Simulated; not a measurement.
# Y2, a composed functional: a self-consistent calculation at fixed positions

Program: an electronic-structure code (development build), plane waves with its own PAW datasets. The cell is a known structure type with other elements put in, then strained and with its atoms displaced. It was generated, and needn't be a real material.

## Input

Lengths are in Å, energies in eV and positions fractional. Keys for the starting density, mixing and convergence are left out.

```yaml
crystal:
  lattice:
    - [1.839663, 3.09251, 0.024959]
    - [-1.711902, 3.018748, 0.006603]
    - [0.028822, 0.028613, 5.52316]
  atoms:
    - { symbol: "Y", position: [0.32668, 0.297634, 0.237975] }
    - { symbol: "Y", position: [0.645528, 0.691555, 0.744624] }
kpoints:
  mp_grid: { grid: [4, 4, 2], shift: [0, 0, 0] }
magnetization:
  spin_polarized: false
scf:
  occupations: { method: gaussian, width: 0.1626 }
hamiltonian:
  pseudopotentials: { kind: paw }
  xc:
    exchange: pbe
    correlation: pbe
    exx: { coeff: 0.462, omega: 0.299 }
basis:
  ecutwfc: 420
```

## Result

The hybrid ran on the mesh above. Its free energy and density were then corrected to a 6×6×3 mesh, by adding the change that a PBE run showed between the two meshes.

- Free energy: -7706.1454 eV per cell, -3853.0727 eV per atom (its zero depends on the PAW datasets)
- Valence electrons: 22
- k-points at the start of the run: 20
- Spin: not polarised

Electrons near each atom are the smooth valence density's integral over a sphere (radii in Å: Y 1.40). The spheres may overlap, only waves up to 11 Å⁻¹ are summed, and the values aren't ionic charges.

| Atom | Electrons |
|---|---|
| Y 1 | 8.84 |
| Y 2 | 8.84 |

Long-wave Fourier components of the smooth valence density, as its integral over the cell times exp(-iG·r), in electrons:

| h k l | d, Å | Re | Im |
|---|---|---|---|
| 0 0 1 | 5.523 | 0.36 | 0.02 |
| 1 0 0 | 3.126 | -5.75 | -0.50 |
| 1 1 0 | 3.054 | -6.41 | -0.78 |
| 0 1 0 | 3.015 | -3.39 | -0.12 |
| 0 0 2 | 2.761 | -9.20 | -1.01 |
| 1 0 1 | 2.737 | -7.76 | -1.11 |
| 1 0 -1 | 2.704 | 7.54 | 0.25 |
| 1 1 1 | 2.684 | 6.83 | 1.21 |
| 1 1 -1 | 2.661 | -7.09 | -0.47 |
| 0 1 -1 | 2.650 | 8.30 | -0.17 |
| 0 1 1 | 2.642 | -8.36 | -0.74 |
| 1 0 2 | 2.084 | 3.19 | 0.64 |
| 1 1 2 | 2.058 | 3.98 | 0.93 |
| 1 0 -2 | 2.055 | 3.56 | -0.08 |

This state isn't known to be the ground state.
